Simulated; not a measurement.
# ZrRu4Ge, a composed functional: a self-consistent calculation at fixed positions

Program: an electronic-structure code (development build), plane waves with its own PAW datasets. The cell is a known structure type with other elements put in, at an estimated volume. It was generated, and needn't be a real material.

## Input

Lengths are in Å, energies in eV and positions fractional. Keys for the starting density, mixing and convergence are left out.

```yaml
crystal:
  lattice:
    - [0.0, 3.46724448, 3.46724448]
    - [3.46724448, 0.0, 3.46724448]
    - [3.46724448, 3.46724448, 0.0]
  atoms:
    - { symbol: Zr, position: [0.0, 0.0, 0.0] }
    - { symbol: Ru, position: [0.625, 0.625, 0.625] }
    - { symbol: Ru, position: [0.125, 0.625, 0.625] }
    - { symbol: Ru, position: [0.625, 0.625, 0.125] }
    - { symbol: Ru, position: [0.625, 0.125, 0.625] }
    - { symbol: Ge, position: [0.25, 0.25, 0.25] }
kpoints:
  mp_grid: { grid: [3, 3, 3], shift: [0, 0, 0] }
magnetization:
  spin_polarized: false
scf:
  occupations: { method: fermi_dirac }
hamiltonian:
  pseudopotentials: { kind: paw }
  xc:
    exchange: pbe
    correlation: pbe
    exx: { coeff: 0.283, omega: 0.269 }
basis:
  ecutwfc: 420
```

## Result

The hybrid ran on the mesh above. Its free energy and density were then corrected to a 5×5×5 mesh, by adding the change that a PBE run showed between the two meshes.

- Free energy: -32003.7676 eV per cell, -5333.9613 eV per atom (its zero depends on the PAW datasets)
- Valence electrons: 90
- k-points at the start of the run: 4
- Spin: not polarised

Electrons near each atom are the smooth valence density's integral over a sphere (radii in Å: Zr 1.40, Ru 1.40, Ge 1.40). The spheres may overlap, only waves up to 11 Å⁻¹ are summed, and the values aren't ionic charges.

| Atom | Electrons |
|---|---|
| Zr 1 | 10.23 |
| Ru 2 | 15.88 |
| Ru 3 | 15.88 |
| Ru 4 | 15.88 |
| Ru 5 | 15.88 |
| Ge 6 | 13.01 |

Long-wave Fourier components of the smooth valence density, as its integral over the cell times exp(-iG·r), in electrons:

| h k l | d, Å | Re | Im |
|---|---|---|---|
| 0 0 1 | 4.004 | -9.01 | 5.82 |
| 0 1 0 | 4.004 | -9.01 | 5.82 |
| 1 0 0 | 4.004 | -9.01 | 5.82 |
| 1 1 1 | 4.004 | -9.01 | -5.82 |
| 0 1 1 | 3.467 | -3.49 | 0.00 |
| 1 0 1 | 3.467 | -3.49 | 0.00 |
| 1 1 0 | 3.467 | -3.49 | 0.00 |
| 0 1 -1 | 2.452 | 12.8 | 0.00 |
| 1 0 -1 | 2.452 | 12.8 | 0.00 |
| 1 1 2 | 2.452 | 12.8 | 0.00 |
| 1 2 1 | 2.452 | 12.8 | 0.00 |
| 1 -1 0 | 2.452 | 12.8 | 0.00 |
| 2 1 1 | 2.452 | 12.8 | 0.00 |
| 0 1 2 | 2.091 | 12.2 | 16.3 |

This state isn't known to be the ground state.
